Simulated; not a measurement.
# In8Mn2La2, a composed functional: a self-consistent calculation at fixed positions

Program: an electronic-structure code (development build), plane waves with its own PAW datasets. The cell is a known structure type with other elements put in, then strained and with its atoms displaced. It was generated, and needn't be a real material.

## Input

Lengths are in Å, energies in eV and positions fractional. Keys for the starting density, mixing and convergence are left out.

```yaml
crystal:
  lattice:
    - [4.244815, 0.006535, -0.079334]
    - [2.110091, -8.362587, 0.117563]
    - [0.127816, 0.134402, -6.997544]
  atoms:
    - { symbol: In, position: [0.561667, 0.990599, 0.018401] }
    - { symbol: In, position: [0.459215, 0.988535, 0.512603] }
    - { symbol: Mn, position: [0.758458, 0.470147, 0.749899] }
    - { symbol: Mn, position: [0.253214, 0.513285, 0.274546] }
    - { symbol: In, position: [0.325496, 0.370171, 0.973485] }
    - { symbol: In, position: [0.737719, 0.631331, 0.485521] }
    - { symbol: In, position: [0.680594, 0.625965, 0.02743] }
    - { symbol: In, position: [0.33464, 0.37208, 0.539816] }
    - { symbol: La, position: [0.139056, 0.77746, 0.755886] }
    - { symbol: La, position: [0.8842, 0.263414, 0.239293] }
    - { symbol: In, position: [0.957774, 0.130925, 0.734393] }
    - { symbol: In, position: [0.056512, 0.858561, 0.234731] }
kpoints:
  mp_grid: { grid: [5, 2, 3], shift: [0.5, 0.5, 0.0] }
magnetization:
  spin_polarized: false
scf:
  occupations: { method: fermi_dirac, width: 0.0939 }
  lower_state_search: "off"
hamiltonian:
  pseudopotentials: { kind: paw }
  xc: { exchange: slater, correlation: lyp }
basis:
  ecutwfc: 420
```

## Result

- Free energy: -62825.3828 eV per cell, -5235.4486 eV per atom (its zero depends on the PAW datasets)
- Energy extrapolated to zero smearing: -62825.2035 eV per cell
- Valence electrons: 156
- k-points at the start of the run: 15
- Spin: not polarised

Electrons near each atom are the smooth valence density's integral over a sphere (radii in Å: In 1.40, Mn 1.40, La 1.40). The spheres may overlap, only waves up to 11 Å⁻¹ are summed, and the values aren't ionic charges.

| Atom | Electrons |
|---|---|
| In 1 | 11.62 |
| In 2 | 11.64 |
| Mn 3 | 14.90 |
| Mn 4 | 14.94 |
| In 5 | 11.82 |
| In 6 | 11.85 |
| In 7 | 11.81 |
| In 8 | 11.91 |
| La 9 | 8.38 |
| La 10 | 8.36 |
| In 11 | 11.65 |
| In 12 | 11.60 |

Long-wave Fourier components of the smooth valence density, as its integral over the cell times exp(-iG·r), in electrons:

| h k l | d, Å | Re | Im |
|---|---|---|---|
| 0 1 0 | 8.361 | -20.9 | 0.47 |
| 0 0 1 | 6.990 | -1.21 | 1.52 |
| 0 1 -1 | 5.466 | -7.71 | -0.64 |
| 0 1 1 | 5.266 | 11.3 | 1.50 |
| 0 2 0 | 4.181 | 26.0 | 8.06 |
| 1 0 0 | 4.114 | -4.88 | 1.16 |
| 1 1 0 | 4.110 | -5.30 | 0.23 |
| 0 2 -1 | 3.649 | -6.45 | 1.59 |
| 1 0 1 | 3.618 | -16.8 | 5.35 |
| 1 1 1 | 3.585 | 22.7 | 4.78 |
| 0 2 1 | 3.530 | 2.31 | 2.49 |
| 1 1 -1 | 3.503 | -17.6 | 0.79 |
| 0 0 2 | 3.495 | -0.46 | -6.09 |
| 1 0 -1 | 3.478 | 13.2 | 5.71 |

This state isn't known to be the ground state.
